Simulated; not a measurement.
# Pt8Sn4, PBE: a self-consistent calculation at fixed positions

Program: an electronic-structure code (development build), plane waves with its own PAW datasets. The cell is disordered. It was generated, and needn't be a real material.

## Input

Lengths are in Å, energies in eV and positions fractional. Keys for the starting density, mixing and convergence are left out.

```yaml
crystal:
  lattice:
    - [7.20272, -0.935669, -0.271962]
    - [0.262983, 6.807677, 0.514703]
    - [0.467687, 0.491193, 4.546885]
  atoms:
    - { symbol: Pt, position: [0.328933, 0.618012, 0.774349] }
    - { symbol: Pt, position: [0.70815, 0.220573, 0.129572] }
    - { symbol: Pt, position: [0.335253, 0.884248, 0.13963] }
    - { symbol: Pt, position: [0.53373, 0.962751, 0.583797] }
    - { symbol: Pt, position: [0.707496, 0.423513, 0.566946] }
    - { symbol: Pt, position: [0.398799, 0.479425, 0.30719] }
    - { symbol: Pt, position: [0.823153, 0.805382, 0.378164] }
    - { symbol: Pt, position: [0.029085, 0.772556, 0.846165] }
    - { symbol: Sn, position: [0.873181, 0.10109, 0.676355] }
    - { symbol: Sn, position: [0.67243, 0.66906, 0.936851] }
    - { symbol: Sn, position: [0.242497, 0.150592, 0.640919] }
    - { symbol: Sn, position: [0.060871, 0.126168, 0.156765] }
kpoints:
  mp_grid: { grid: [3, 3, 4], shift: [0.0, 0.0, 0.5] }
magnetization:
  spin_polarized: false
scf:
  occupations: { method: fermi_dirac }
  lower_state_search: "off"
hamiltonian:
  pseudopotentials: { kind: paw }
  xc: pbe
basis:
  ecutwfc: 420
```

## Result

- Free energy: -124276.7148 eV per cell, -10356.3929 eV per atom (its zero depends on the PAW datasets)
- Energy extrapolated to zero smearing: -124276.5887 eV per cell
- Valence electrons: 200
- k-points at the start of the run: 18
- Spin: not polarised

Electrons near each atom are the smooth valence density's integral over a sphere (radii in Å: Pt 1.40, Sn 1.40). The spheres may overlap, only waves up to 11 Å⁻¹ are summed, and the values aren't ionic charges.

| Atom | Electrons |
|---|---|
| Pt 1 | 17.16 |
| Pt 2 | 17.07 |
| Pt 3 | 17.00 |
| Pt 4 | 17.26 |
| Pt 5 | 17.15 |
| Pt 6 | 17.16 |
| Pt 7 | 17.25 |
| Pt 8 | 17.15 |
| Sn 9 | 12.82 |
| Sn 10 | 12.64 |
| Sn 11 | 12.62 |
| Sn 12 | 12.66 |

Long-wave Fourier components of the smooth valence density, as its integral over the cell times exp(-iG·r), in electrons:

| h k l | d, Å | Re | Im |
|---|---|---|---|
| 1 0 0 | 7.220 | -15.5 | 11.4 |
| 0 1 0 | 6.678 | 15.9 | 15.9 |
| 1 -1 0 | 5.178 | 10.3 | 0.46 |
| 1 1 0 | 4.666 | 30.3 | -3.95 |
| 0 0 1 | 4.507 | -7.25 | 7.21 |
| 0 1 1 | 4.117 | -11.6 | 9.31 |
| 1 0 1 | 3.947 | 14.2 | -5.20 |
| 1 0 -1 | 3.711 | 7.66 | -19.0 |
| 2 0 0 | 3.610 | -23.2 | 15.5 |
| 1 -1 -1 | 3.579 | -10.4 | 5.04 |
| 1 1 1 | 3.575 | 15.3 | -9.35 |
| 0 1 -1 | 3.444 | 11.8 | 13.2 |
| 0 2 0 | 3.339 | -5.16 | -8.39 |
| 2 -1 0 | 3.324 | 33.0 | -14.1 |

This state isn't known to be the ground state.
